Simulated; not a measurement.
# IrNi2Al5, PBE: a self-consistent calculation at fixed positions

Program: an electronic-structure code (development build), plane waves with its own PAW datasets. The cell is a known structure type with other elements put in, then strained and with its atoms displaced. It was generated, and needn't be a real material.

## Input

Lengths are in Å, energies in eV and positions fractional. Keys for the starting density, mixing and convergence are left out.

```yaml
crystal:
  lattice:
    - [0.058033, -0.116045, 3.845842]
    - [3.197593, -4.77833, 2.113075]
    - [3.167875, 4.799067, -2.011125]
  atoms:
    - { symbol: Ir, position: [0.032107, 0.027082, 0.085768] }
    - { symbol: Ni, position: [0.72553, 0.773285, 0.220962] }
    - { symbol: Ni, position: [0.214061, 0.272809, 0.727904] }
    - { symbol: Al, position: [0.376647, 0.910669, 0.54347] }
    - { symbol: Al, position: [0.662056, 0.142099, 0.43156] }
    - { symbol: Al, position: [0.714976, 0.53242, 0.873639] }
    - { symbol: Al, position: [0.365027, 0.49756, 0.131532] }
    - { symbol: Al, position: [0.060962, 0.464097, 0.465735] }
kpoints:
  mp_grid: { grid: [5, 4, 4], shift: [0.0, 0.0, 0.5] }
magnetization:
  spin_polarized: false
scf:
  occupations: { method: fermi_dirac }
  lower_state_search: "off"
hamiltonian:
  pseudopotentials: { kind: paw }
  xc: pbe
basis:
  ecutwfc: 420
```

## Result

- Free energy: -26299.0700 eV per cell, -3287.3837 eV per atom (its zero depends on the PAW datasets)
- Energy extrapolated to zero smearing: -26299.0028 eV per cell
- Valence electrons: 68
- k-points at the start of the run: 40
- Spin: not polarised

Electrons near each atom are the smooth valence density's integral over a sphere (radii in Å: Ir 1.40, Ni 1.38, Al 1.40). The spheres may overlap, only waves up to 11 Å⁻¹ are summed, and the values aren't ionic charges.

| Atom | Electrons |
|---|---|
| Ir 1 | 15.76 |
| Ni 2 | 18.53 |
| Ni 3 | 18.54 |
| Al 4 | 2.84 |
| Al 5 | 3.08 |
| Al 6 | 3.08 |
| Al 7 | 2.64 |
| Al 8 | 2.45 |

Long-wave Fourier components of the smooth valence density, as its integral over the cell times exp(-iG·r), in electrons:

| h k l | d, Å | Re | Im |
|---|---|---|---|
| 0 0 1 | 5.297 | 10.3 | -7.90 |
| 0 1 0 | 5.259 | 11.4 | -2.99 |
| 0 1 -1 | 4.724 | -19.7 | 15.1 |
| 1 1 -1 | 3.633 | 9.20 | 2.32 |
| 1 0 0 | 3.485 | 11.2 | -2.07 |
| 1 1 0 | 3.334 | -18.6 | -5.40 |
| 1 0 -1 | 3.243 | -17.9 | 2.89 |
| 0 1 1 | 3.182 | 34.4 | -5.84 |
| 0 1 -2 | 2.831 | 4.51 | 8.02 |
| 0 2 -1 | 2.814 | 8.85 | 1.83 |
| 1 2 -1 | 2.788 | 34.0 | -6.55 |
| 1 1 -2 | 2.744 | 31.4 | -0.97 |
| 1 0 1 | 2.664 | 30.2 | 3.13 |
| 0 0 2 | 2.648 | -19.5 | -15.6 |

This state isn't known to be the ground state.
